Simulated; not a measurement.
# CaGeO3, BLYP: a self-consistent calculation at fixed positions

Program: an electronic-structure code (development build), plane waves with its own PAW datasets. The cell is a known structure type with other elements put in, at an estimated volume. It was generated, and needn't be a real material.

## Input

Lengths are in Å, energies in eV and positions fractional. Keys for the starting density, mixing and convergence are left out.

```yaml
crystal:
  lattice:
    - [3.676298, 0.0, 0.0]
    - [0.0, 3.676298, 0.0]
    - [0.0, 0.0, 3.676298]
  atoms:
    - { symbol: Ca, position: [0.0, 0.0, 0.0] }
    - { symbol: Ge, position: [0.5, 0.5, 0.5] }
    - { symbol: O, position: [0.0, 0.5, 0.5] }
    - { symbol: O, position: [0.5, 0.0, 0.5] }
    - { symbol: O, position: [0.5, 0.5, 0.0] }
kpoints:
  mp_grid: { grid: [5, 5, 5], shift: [0.0, 0.0, 0.0] }
magnetization:
  spin_polarized: false
scf:
  occupations: { method: fermi_dirac, width: 0.0361 }
  lower_state_search: "off"
hamiltonian:
  pseudopotentials: { kind: paw }
  xc: blyp
basis:
  ecutwfc: 420
```

## Result

- Free energy: -7838.7839 eV per cell, -1567.7568 eV per atom (its zero depends on the PAW datasets)
- Energy extrapolated to zero smearing: -7838.7839 eV per cell
- Valence electrons: 42
- k-points at the start of the run: 10
- Spin: not polarised

Electrons near each atom are the smooth valence density's integral over a sphere (radii in Å: Ca 1.40, Ge 1.40, O 0.95). The spheres may overlap, only waves up to 11 Å⁻¹ are summed, and the values aren't ionic charges.

| Atom | Electrons |
|---|---|
| Ca 1 | 8.46 |
| Ge 2 | 15.16 |
| O 3 | 5.89 |
| O 4 | 5.89 |
| O 5 | 5.89 |

Long-wave Fourier components of the smooth valence density, as the integral over the cell of the density times exp(-iG·r), in electrons:

| h k l | d, Å | Re | Im |
|---|---|---|---|
| 0 0 1 | 3.676 | -8.94 | 0.00 |
| 0 1 0 | 3.676 | -8.94 | 0.00 |
| 1 0 0 | 3.676 | -8.94 | 0.00 |
| 0 1 1 | 2.599 | 9.53 | 0.00 |
| 0 1 -1 | 2.599 | 9.53 | 0.00 |
| 1 0 1 | 2.599 | 9.53 | 0.00 |
| 1 0 -1 | 2.599 | 9.53 | 0.00 |
| 1 1 0 | 2.599 | 9.53 | 0.00 |
| 1 -1 0 | 2.599 | 9.53 | 0.00 |
| 1 1 1 | 2.123 | 6.26 | 0.00 |
| 1 1 -1 | 2.123 | 6.26 | 0.00 |
| 1 -1 1 | 2.123 | 6.26 | 0.00 |
| 1 -1 -1 | 2.123 | 6.26 | 0.00 |
| 0 0 2 | 1.838 | 18.2 | 0.00 |

This state isn't known to be the ground state.
